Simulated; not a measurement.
# Cu2K2O4, PBE: a self-consistent calculation at fixed positions

Program: an electronic-structure code (development build), plane waves with its own PAW datasets. The cell is strained, with displaced atoms. It was generated, and needn't be a real material.

## Input

Lengths are in Å, energies in eV and positions fractional. Keys for the starting density, mixing and convergence are left out.

```yaml
crystal:
  lattice:
    - [4.474572, 0.173609, 0.02074]
    - [2.005166, -5.515072, -0.09443]
    - [-0.025679, -0.097051, -5.404357]
  atoms:
    - { symbol: Cu, position: [0.972978, 0.013921, 0.728551] }
    - { symbol: Cu, position: [0.997049, 0.0006, 0.271305] }
    - { symbol: K, position: [0.25654, 0.35954, 0.777017] }
    - { symbol: K, position: [0.745196, 0.559369, 0.285236] }
    - { symbol: O, position: [0.106373, 0.788952, 0.95985] }
    - { symbol: O, position: [0.890295, 0.23146, 0.528329] }
    - { symbol: O, position: [0.940364, 0.190709, 0.015333] }
    - { symbol: O, position: [0.09398, 0.77885, 0.523646] }
kpoints:
  mp_grid: { grid: [4, 3, 4], shift: [0.5, 0.0, 0.0] }
magnetization:
  spin_polarized: false
scf:
  occupations: { method: fermi_dirac }
  lower_state_search: "off"
hamiltonian:
  pseudopotentials: { kind: paw }
  xc: pbe
basis:
  ecutwfc: 420
```

## Result

- Free energy: -18591.1558 eV per cell, -2323.8945 eV per atom (its zero depends on the PAW datasets)
- Energy extrapolated to zero smearing: -18591.1288 eV per cell
- Valence electrons: 80
- k-points at the start of the run: 24
- Spin: not polarised

Electrons near each atom are the smooth valence density's integral over a sphere (radii in Å: Cu 1.40, K 1.40, O 0.95). The spheres may overlap, only waves up to 11 Å⁻¹ are summed, and the values aren't ionic charges.

| Atom | Electrons |
|---|---|
| Cu 1 | 21.05 |
| Cu 2 | 19.75 |
| K 3 | 7.99 |
| K 4 | 7.97 |
| O 5 | 5.57 |
| O 6 | 5.86 |
| O 7 | 5.71 |
| O 8 | 5.69 |

Long-wave Fourier components of the smooth valence density, as the integral over the cell of the density times exp(-iG·r), in electrons:

| h k l | d, Å | Re | Im |
|---|---|---|---|
| 0 1 0 | 5.586 | 28.0 | -4.35 |
| 0 0 1 | 5.402 | -5.01 | 2.76 |
| 1 0 0 | 4.264 | 49.3 | 2.17 |
| 1 1 0 | 4.035 | 40.1 | -0.76 |
| 0 1 1 | 3.955 | 4.65 | 0.98 |
| 0 1 -1 | 3.815 | -8.67 | -2.98 |
| 1 0 -1 | 3.381 | -13.1 | -5.46 |
| 1 0 1 | 3.314 | 5.86 | -2.61 |
| 1 1 1 | 3.243 | -14.7 | 0.13 |
| 1 1 -1 | 3.223 | 6.38 | 1.34 |
| 1 -1 0 | 2.979 | 28.1 | 2.45 |
| 0 2 0 | 2.793 | 14.9 | -1.50 |
| 1 2 0 | 2.753 | 26.7 | 4.34 |
| 0 0 2 | 2.701 | -19.1 | 1.96 |

This state isn't known to be the ground state.
